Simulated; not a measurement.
# Li4Sn2Zn2, PBE: a self-consistent calculation at fixed positions

Program: an electronic-structure code (development build), plane waves with its own PAW datasets. The cell is strained, with displaced atoms. It was generated, and needn't be a real material.

## Input

Lengths are in Å, energies in eV and positions fractional. Keys for the starting density, mixing and convergence are left out.

```yaml
crystal:
  lattice:
    - [-3.311941, 6.608103, 3.311967]
    - [3.299185, -0.002554, 3.304318]
    - [3.298052, 3.297818, -0.001422]
  atoms:
    - { symbol: Li, position: [0.071645, 0.386227, 0.28963] }
    - { symbol: Li, position: [0.600474, 0.995642, 0.247112] }
    - { symbol: Li, position: [0.393638, 0.224773, 0.665395] }
    - { symbol: Li, position: [0.826331, 0.648123, 0.707686] }
    - { symbol: Sn, position: [0.971343, 0.841981, 0.099002] }
    - { symbol: Sn, position: [0.493266, 0.564606, 0.982685] }
    - { symbol: Zn, position: [0.252771, 0.768358, 0.567094] }
    - { symbol: Zn, position: [0.725006, 0.224162, 0.557284] }
kpoints:
  mp_grid: { grid: [3, 5, 5], shift: [0.5, 0.0, 0.5] }
magnetization:
  spin_polarized: false
scf:
  occupations: { method: fermi_dirac }
  lower_state_search: "off"
hamiltonian:
  pseudopotentials: { kind: paw }
  xc: pbe
basis:
  ecutwfc: 420
```

## Result

- Free energy: -19505.4637 eV per cell, -2438.1830 eV per atom (its zero depends on the PAW datasets)
- Energy extrapolated to zero smearing: -19505.4202 eV per cell
- Valence electrons: 64
- k-points at the start of the run: 38
- Spin: not polarised

Electrons near each atom are the smooth valence density's integral over a sphere (radii in Å: Li 1.40, Sn 1.40, Zn 1.40). The spheres may overlap, only waves up to 11 Å⁻¹ are summed, and the values aren't ionic charges.

| Atom | Electrons |
|---|---|
| Li 1 | 3.09 |
| Li 2 | 2.91 |
| Li 3 | 2.84 |
| Li 4 | 3.03 |
| Sn 5 | 12.31 |
| Sn 6 | 12.28 |
| Zn 7 | 11.02 |
| Zn 8 | 11.15 |

Long-wave Fourier components of the smooth valence density, as its integral over the cell times exp(-iG·r), in electrons:

| h k l | d, Å | Re | Im |
|---|---|---|---|
| 1 0 0 | 7.641 | -2.76 | 2.77 |
| 0 1 0 | 3.986 | -1.52 | 10.7 |
| 1 0 1 | 3.980 | 1.05 | -6.74 |
| 0 1 1 | 3.979 | -3.81 | 7.16 |
| 2 0 0 | 3.820 | 1.74 | 1.83 |
| 1 -1 0 | 3.814 | -3.94 | -4.27 |
| 0 0 1 | 3.813 | -1.99 | 2.25 |
| 1 1 1 | 3.811 | 1.92 | 7.89 |
| 1 1 0 | 3.307 | 22.0 | 8.27 |
| 1 -1 -1 | 3.302 | 26.3 | 5.69 |
| 2 0 1 | 3.302 | 27.2 | -8.48 |
| 1 0 -1 | 3.033 | -1.26 | 7.78 |
| 2 -1 0 | 3.032 | 0.67 | -7.93 |
| 2 1 1 | 3.031 | 3.73 | 8.57 |

This state isn't known to be the ground state.
